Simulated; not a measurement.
# Eu2Os3B5, r2SCAN: a self-consistent calculation at fixed positions

Program: an electronic-structure code (development build), plane waves with its own PAW datasets. The cell is strained, with displaced atoms. It was generated, and needn't be a real material.

## Input

Lengths are in Å, energies in eV and positions fractional. Keys for the starting density, mixing and convergence are left out.

```yaml
crystal:
  lattice:
    - [-0.073456, 3.99091, -0.089554]
    - [0.72378, -2.123982, 5.145679]
    - [6.433355, -2.115085, 0.123348]
  atoms:
    - { symbol: Eu, position: [0.053191, 0.446588, 0.230814] }
    - { symbol: Eu, position: [0.378504, 0.558262, 0.768859] }
    - { symbol: Os, position: [0.870903, 0.870493, 0.403123] }
    - { symbol: Os, position: [0.602645, 0.137847, 0.594622] }
    - { symbol: B, position: [0.47433, 0.065574, 0.882364] }
    - { symbol: B, position: [0.531369, 0.929869, 0.119342] }
    - { symbol: Os, position: [0.002461, 0.003014, 0.002219] }
    - { symbol: B, position: [0.737666, 0.495493, 0.507711] }
    - { symbol: B, position: [0.357355, 0.974755, 0.311343] }
    - { symbol: B, position: [0.07072, 0.024608, 0.687979] }
kpoints:
  mp_grid: { grid: [5, 4, 3], shift: [0.0, 0.0, 0.0] }
magnetization:
  spin_polarized: false
scf:
  occupations: { method: fermi_dirac }
  lower_state_search: standard
hamiltonian:
  pseudopotentials: { kind: paw }
  xc: r2scan
basis:
  ecutwfc: 500
```

## Result

- Free energy: -52525.6164 eV per cell, -5252.5616 eV per atom (its zero depends on the PAW datasets)
- Energy extrapolated to zero smearing: -52525.5088 eV per cell
- Valence electrons: 97
- k-points at the start of the run: 31
- Spin: not polarised

Electrons near each atom are the smooth valence density's integral over a sphere (radii in Å: Eu 1.40, Os 1.40, B 1.15). The spheres may overlap, only waves up to 11 Å⁻¹ are summed, and the values aren't ionic charges.

| Atom | Electrons |
|---|---|
| Eu 1 | 14.84 |
| Eu 2 | 14.86 |
| Os 3 | 15.72 |
| Os 4 | 15.74 |
| B 5 | 3.72 |
| B 6 | 3.77 |
| Os 7 | 15.51 |
| B 8 | 3.61 |
| B 9 | 3.50 |
| B 10 | 3.49 |

Long-wave Fourier components of the smooth valence density, as its integral over the cell times exp(-iG·r), in electrons:

| h k l | d, Å | Re | Im |
|---|---|---|---|
| 0 0 1 | 6.327 | -6.41 | -0.27 |
| 0 1 0 | 5.088 | 11.5 | -0.32 |
| 0 1 1 | 4.278 | 2.95 | -0.19 |
| 0 1 -1 | 3.712 | -3.55 | 0.74 |
| 1 -1 -1 | 3.696 | 8.93 | 2.62 |
| 1 0 0 | 3.535 | 8.81 | 2.42 |
| 1 -1 0 | 3.533 | 4.58 | 11.1 |
| 1 0 -1 | 3.490 | 4.77 | 10.6 |
| 0 0 2 | 3.163 | -3.44 | -0.38 |
| 1 -1 -2 | 2.933 | 12.3 | -32.5 |
| 0 1 2 | 2.880 | 14.0 | -0.44 |
| 1 0 1 | 2.796 | 11.4 | -31.5 |
| 1 0 -2 | 2.731 | 4.77 | 8.45 |
| 1 -1 1 | 2.702 | 5.18 | 7.96 |

This state isn't known to be the ground state.
